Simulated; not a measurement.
# HfF6Rb2, PBE: a self-consistent calculation at fixed positions

Program: an electronic-structure code (development build), plane waves with its own PAW datasets. The cell is strained, with displaced atoms. It was generated, and needn't be a real material.

## Input

Lengths are in Å, energies in eV and positions fractional. Keys for the starting density, mixing and convergence are left out.

```yaml
crystal:
  lattice:
    - [6.095557, 0.008364, 0.039138]
    - [-3.040535, 5.290901, -0.007839]
    - [0.030722, 0.010633, 4.76904]
  atoms:
    - { symbol: Hf, position: [0.976214, 0.990897, 0.984187] }
    - { symbol: F, position: [0.179763, 0.825838, 0.184765] }
    - { symbol: F, position: [0.178161, 0.345818, 0.169485] }
    - { symbol: F, position: [0.679281, 0.846734, 0.242145] }
    - { symbol: F, position: [0.866316, 0.177179, 0.79928] }
    - { symbol: F, position: [0.344558, 0.183356, 0.797861] }
    - { symbol: F, position: [0.827928, 0.668947, 0.834386] }
    - { symbol: Rb, position: [0.316656, 0.65543, 0.69128] }
    - { symbol: Rb, position: [0.655387, 0.323067, 0.312857] }
kpoints:
  mp_grid: { grid: [4, 4, 4], shift: [0.5, 0.0, 0.0] }
magnetization:
  spin_polarized: false
scf:
  occupations: { method: fermi_dirac }
  lower_state_search: "off"
hamiltonian:
  pseudopotentials: { kind: paw }
  xc: pbe
basis:
  ecutwfc: 420
```

## Result

- Free energy: -27118.8269 eV per cell, -3013.2030 eV per atom (its zero depends on the PAW datasets)
- Energy extrapolated to zero smearing: -27118.8269 eV per cell
- Valence electrons: 86
- k-points at the start of the run: 32
- Spin: not polarised

Electrons near each atom are the smooth valence density's integral over a sphere (radii in Å: Hf 1.40, F 0.96, Rb 1.40). The spheres may overlap, only waves up to 11 Å⁻¹ are summed, and the values aren't ionic charges.

| Atom | Electrons |
|---|---|
| Hf 1 | 24.89 |
| F 2 | 6.70 |
| F 3 | 6.73 |
| F 4 | 6.74 |
| F 5 | 6.84 |
| F 6 | 6.71 |
| F 7 | 6.81 |
| Rb 8 | 7.47 |
| Rb 9 | 7.46 |

Long-wave Fourier components of the smooth valence density, as its integral over the cell times exp(-iG·r), in electrons:

| h k l | d, Å | Re | Im |
|---|---|---|---|
| 0 1 0 | 5.295 | 20.7 | 0.43 |
| 1 0 0 | 5.289 | 21.9 | 1.81 |
| 1 -1 0 | 5.277 | 22.1 | 3.03 |
| 0 0 1 | 4.769 | 29.8 | 1.91 |
| 1 0 1 | 3.565 | 24.0 | 4.34 |
| 1 -1 1 | 3.554 | 23.9 | 3.61 |
| 0 1 1 | 3.551 | 23.5 | 1.37 |
| 0 1 -1 | 3.536 | 17.3 | 0.00 |
| 1 -1 -1 | 3.522 | 21.6 | -2.78 |
| 1 0 -1 | 3.518 | 24.7 | -2.52 |
| 1 1 0 | 3.058 | 14.4 | 5.85 |
| 1 -2 0 | 3.051 | 14.9 | 2.07 |
| 2 -1 0 | 3.048 | 14.7 | 8.92 |
| 0 2 0 | 2.647 | -3.51 | 2.90 |

This state isn't known to be the ground state.
